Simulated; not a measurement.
# Ga2ZnS4, r2SCAN: a self-consistent calculation at fixed positions

Program: an electronic-structure code (development build), plane waves with its own PAW datasets. The cell is a known structure type with other elements put in, then strained and with its atoms displaced. It was generated, and needn't be a real material.

## Input

Lengths are in Å, energies in eV and positions fractional. Keys for the starting density, mixing and convergence are left out.

```yaml
crystal:
  lattice:
    - [0.006578, 5.485913, 0.074014]
    - [5.541646, 0.006578, -0.019275]
    - [2.791524, 2.679387, -4.967646]
  atoms:
    - { symbol: Ga, position: [0.51999, 0.515867, 0.943835] }
    - { symbol: Ga, position: [0.7258, 0.236434, 0.522924] }
    - { symbol: Zn, position: [0.006262, 0.015024, 0.984006] }
    - { symbol: S, position: [0.428541, 0.391784, 0.741967] }
    - { symbol: S, position: [0.590217, 0.101181, 0.31508] }
    - { symbol: S, position: [0.886961, 0.843289, 0.728704] }
    - { symbol: S, position: [0.104772, 0.58638, 0.318958] }
kpoints:
  mp_grid: { grid: [4, 4, 4], shift: [0.0, 0.5, 0.0] }
magnetization:
  spin_polarized: false
scf:
  occupations: { method: cold, width: 0.0261 }
  lower_state_search: "off"
hamiltonian:
  pseudopotentials: { kind: paw }
  xc: r2scan
basis:
  ecutwfc: 500
```

## Result

- Free energy: -14532.8488 eV per cell, -2076.1213 eV per atom (its zero depends on the PAW datasets)
- Energy extrapolated to zero smearing: -14532.8488 eV per cell
- Valence electrons: 62
- k-points at the start of the run: 32
- Spin: not polarised

Electrons near each atom are the smooth valence density's integral over a sphere (radii in Å: Ga 1.40, Zn 1.40, S 1.32). The spheres may overlap, only waves up to 11 Å⁻¹ are summed, and the values aren't ionic charges.

| Atom | Electrons |
|---|---|
| Ga 1 | 12.55 |
| Ga 2 | 12.60 |
| Zn 3 | 10.96 |
| S 4 | 5.83 |
| S 5 | 5.40 |
| S 6 | 5.41 |
| S 7 | 5.26 |

Long-wave Fourier components of the smooth valence density, as the integral over the cell of the density times exp(-iG·r), in electrons:

| h k l | d, Å | Re | Im |
|---|---|---|---|
| 0 0 1 | 4.994 | 5.04 | 6.94 |
| 1 0 0 | 4.863 | -3.18 | 12.4 |
| 0 1 1 | 4.860 | -0.99 | 7.12 |
| 0 1 0 | 4.831 | -1.07 | -10.1 |
| 1 0 1 | 4.754 | -1.86 | -13.2 |
| 1 1 1 | 3.903 | 9.68 | 0.13 |
| 1 -1 0 | 3.893 | 9.13 | -2.10 |
| 1 -1 -1 | 3.107 | 26.4 | -12.4 |
| 1 1 0 | 3.096 | 25.1 | 9.55 |
| 1 1 2 | 3.054 | 23.2 | -5.71 |
| 1 -1 1 | 3.035 | 29.2 | 13.7 |
| 1 0 -1 | 2.880 | 3.46 | -5.20 |
| 0 1 2 | 2.863 | 0.31 | -13.2 |
| 0 1 -1 | 2.845 | -1.17 | 11.1 |

This state isn't known to be the ground state.
